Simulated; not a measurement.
# Be2F2Cl2, r2SCAN: a self-consistent calculation at fixed positions

Program: an electronic-structure code (development build), plane waves with its own PAW datasets. The cell is a known structure type with other elements put in, at an estimated volume. It was generated, and needn't be a real material.

## Input

Lengths are in Å, energies in eV and positions fractional. Keys for the starting density, mixing and convergence are left out.

```yaml
crystal:
  lattice:
    - [3.744562, 0.0, 0.0]
    - [0.0, 3.744562, 0.0]
    - [0.0, 0.0, 6.157107]
  atoms:
    - { symbol: Be, position: [0.25, 0.25, 0.2049] }
    - { symbol: Be, position: [0.75, 0.75, 0.7951] }
    - { symbol: F, position: [0.75, 0.25, 0.0] }
    - { symbol: F, position: [0.25, 0.75, 0.0] }
    - { symbol: Cl, position: [0.25, 0.25, 0.6472] }
    - { symbol: Cl, position: [0.75, 0.75, 0.3528] }
kpoints:
  mp_grid: { grid: [5, 5, 3], shift: [0.0, 0.0, 0.0] }
magnetization:
  spin_polarized: false
scf:
  occupations: { method: gaussian, width: 0.2655 }
  lower_state_search: "off"
hamiltonian:
  pseudopotentials: { kind: paw }
  xc: r2scan
basis:
  ecutwfc: 500
```

## Result

- Free energy: -3974.6551 eV per cell, -662.4425 eV per atom (its zero depends on the PAW datasets)
- Energy extrapolated to zero smearing: -3974.6551 eV per cell
- Valence electrons: 32
- k-points at the start of the run: 12
- Spin: not polarised

Electrons near each atom are the smooth valence density's integral over a sphere (radii in Å: Be 1.31, F 0.96, Cl 1.28). The spheres may overlap, only waves up to 11 Å⁻¹ are summed, and the values aren't ionic charges.

| Atom | Electrons |
|---|---|
| Be 1 | 0.82 |
| Be 2 | 0.82 |
| F 3 | 6.68 |
| F 4 | 6.68 |
| Cl 5 | 6.20 |
| Cl 6 | 6.20 |

Long-wave Fourier components of the smooth valence density, as its integral over the cell times exp(-iG·r), in electrons:

| h k l | d, Å | Re | Im |
|---|---|---|---|
| 0 0 1 | 6.157 | 6.76 | 0.00 |
| 0 1 1 | 3.199 | 5.58 | 0.00 |
| 0 1 -1 | 3.199 | -5.58 | 0.00 |
| 1 0 1 | 3.199 | 5.58 | 0.00 |
| 1 0 -1 | 3.199 | -5.58 | 0.00 |
| 0 0 2 | 3.079 | 8.76 | 0.00 |
| 1 1 0 | 2.648 | 4.33 | 0.00 |
| 1 -1 0 | 2.648 | -4.33 | 0.00 |
| 1 1 1 | 2.432 | 12.5 | 0.00 |
| 1 1 -1 | 2.432 | 12.5 | 0.00 |
| 1 -1 1 | 2.432 | -12.5 | 0.00 |
| 1 -1 -1 | 2.432 | -12.5 | 0.00 |
| 0 1 2 | 2.378 | -4.41 | 0.00 |
| 0 1 -2 | 2.378 | 4.41 | 0.00 |

This state isn't known to be the ground state.
